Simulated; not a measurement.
# BaTiO3, a composed functional: a self-consistent calculation at fixed positions

Program: an electronic-structure code (development build), plane waves with its own PAW datasets. The cell matches entry 2100862 of the Crystallography Open Database, at 0.973 times its volume per atom.

## Input

Lengths are in Å, energies in eV and positions fractional. Keys for the starting density, mixing and convergence are left out.

```yaml
crystal:
  lattice:
    - [3.96988539, 0.0, 0.0]
    - [0.0, 3.96988539, 0.0]
    - [0.0, 0.0, 3.96988539]
  atoms:
    - { symbol: Ba, position: [0.5, 0.5, 0.5] }
    - { symbol: Ti, position: [0.0, 0.0, 0.0], spin: 1.0 }
    - { symbol: O, position: [0.5, 0.0, 0.0] }
    - { symbol: O, position: [0.0, 0.5, 0.0] }
    - { symbol: O, position: [0.0, 0.0, 0.5] }
kpoints:
  mp_grid: { grid: [3, 3, 3], shift: [0, 0, 0] }
magnetization:
  spin_polarized: true
scf:
  occupations: { method: fermi_dirac }
hamiltonian:
  pseudopotentials: { kind: paw }
  xc: { exchange: pbesol, correlation: pbesol, exx: { coeff: 0.396 } }
basis:
  ecutwfc: 420
```

## Result

The hybrid ran on the mesh above. Its free energy and density were then corrected to a 5×5×5 mesh, by adding the change that a PBEsol run showed between the two meshes.

- Free energy: -10092.7092 eV per cell, -2018.5418 eV per atom (its zero depends on the PAW datasets)
- Valence electrons: 40
- k-points at the start of the run: 4
- Spin: collinear, with every site's spin moment under 0.01 μB

Electrons near each atom are the smooth valence density's integral over a sphere (radii in Å: Ba 1.40, Ti 1.40, O 0.95). The spheres may overlap, only waves up to 11 Å⁻¹ are summed, and the values aren't ionic charges.

| Atom | Electrons |
|---|---|
| Ba 1 | 7.43 |
| Ti 2 | 11.66 |
| O 3 | 5.78 |
| O 4 | 5.78 |
| O 5 | 5.78 |

Long-wave Fourier components of the smooth valence density, as its integral over the cell times exp(-iG·r), in electrons:

| h k l | d, Å | Re | Im |
|---|---|---|---|
| 0 0 1 | 3.970 | 8.44 | 0.00 |
| 0 1 0 | 3.970 | 8.44 | 0.00 |
| 1 0 0 | 3.970 | 8.44 | 0.00 |
| 0 1 1 | 2.807 | 5.29 | 0.00 |
| 0 1 -1 | 2.807 | 5.29 | 0.00 |
| 1 0 1 | 2.807 | 5.29 | 0.00 |
| 1 0 -1 | 2.807 | 5.29 | 0.00 |
| 1 1 0 | 2.807 | 5.29 | 0.00 |
| 1 -1 0 | 2.807 | 5.29 | 0.00 |
| 1 1 1 | 2.292 | -7.11 | 0.00 |
| 1 1 -1 | 2.292 | -7.11 | 0.00 |
| 1 -1 1 | 2.292 | -7.11 | 0.00 |
| 1 -1 -1 | 2.292 | -7.11 | 0.00 |
| 0 0 2 | 1.985 | 14.6 | 0.00 |

This state isn't known to be the ground state.
